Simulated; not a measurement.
# Sn4Yb2, LDA: a self-consistent calculation at fixed positions

Program: an electronic-structure code (development build), plane waves with its own PAW datasets. The cell is a known structure type with other elements put in, at an estimated volume. It was generated, and needn't be a real material.

## Input

Lengths are in Å, energies in eV and positions fractional. Keys for the starting density, mixing and convergence are left out.

```yaml
crystal:
  lattice:
    - [2.28575364, 3.95903997, 0.0]
    - [-4.57150727, 7.91807995, 0.0]
    - [0.0, 0.0, 5.02969924]
  atoms:
    - { symbol: Sn, position: [0.3333, 0.1667, 0.5] }
    - { symbol: Sn, position: [0.3333, 0.6667, 0.5] }
    - { symbol: Sn, position: [0.6666, 0.33335, 0.5] }
    - { symbol: Sn, position: [0.6666, 0.83335, 0.5] }
    - { symbol: Yb, position: [0.0, 0.0, 0.0] }
    - { symbol: Yb, position: [0.0, 0.5, 0.0] }
kpoints:
  mp_grid: { grid: [5, 3, 4], shift: [0.0, 0.0, 0.5] }
magnetization:
  spin_polarized: true
  magnetic_field: 53.27
scf:
  occupations: { method: methfessel_paxton, width: 0.0289 }
hamiltonian:
  pseudopotentials: { kind: paw }
  xc: lda
basis:
  ecutwfc: 420
```

## Result

- Free energy: -50639.5416 eV per cell, -8439.9236 eV per atom (its zero depends on the PAW datasets)
- Energy extrapolated to zero smearing: -50639.5416 eV per cell
- Valence electrons: 104
- k-points at the start of the run: 16
- Spin: collinear
- Total spin moment of the cell: about 0.1 μB

Electrons near each atom are the smooth valence density's integral over a sphere (radii in Å: Sn 1.40, Yb 1.40). The spheres may overlap, only waves up to 11 Å⁻¹ are summed, and the values aren't ionic charges. The spin moments are the program's own, from other spheres that don't overlap.

| Atom | Electrons | Spin moment, μB |
|---|---|---|
| Sn 1 | 12.49 | 0.01 |
| Sn 2 | 12.49 | 0.01 |
| Sn 3 | 12.49 | 0.01 |
| Sn 4 | 12.49 | 0.01 |
| Yb 5 | 21.94 | 0.02 |
| Yb 6 | 21.94 | 0.02 |

Long-wave Fourier components of the smooth valence density, as its integral over the cell times exp(-iG·r), in electrons:

| h k l | d, Å | Re | Im |
|---|---|---|---|
| 0 0 1 | 5.030 | -4.17 | 0.00 |
| 0 2 0 | 3.959 | 17.6 | 0.01 |
| 1 0 0 | 3.959 | 17.5 | -0.01 |
| 1 2 0 | 3.959 | 17.6 | 0.00 |
| 0 2 1 | 3.111 | 50.4 | -0.01 |
| 0 2 -1 | 3.111 | 50.4 | -0.01 |
| 1 0 1 | 3.111 | 50.4 | 0.01 |
| 1 0 -1 | 3.111 | 50.4 | 0.01 |
| 1 2 1 | 3.111 | 50.4 | 0.00 |
| 1 2 -1 | 3.111 | 50.4 | 0.00 |
| 0 0 2 | 2.515 | 56.7 | 0.00 |
| 1 -2 0 | 2.286 | 51.9 | 0.02 |
| 1 4 0 | 2.286 | 51.9 | -0.01 |
| 2 2 0 | 2.286 | 52.0 | 0.01 |

This state isn't known to be the ground state.
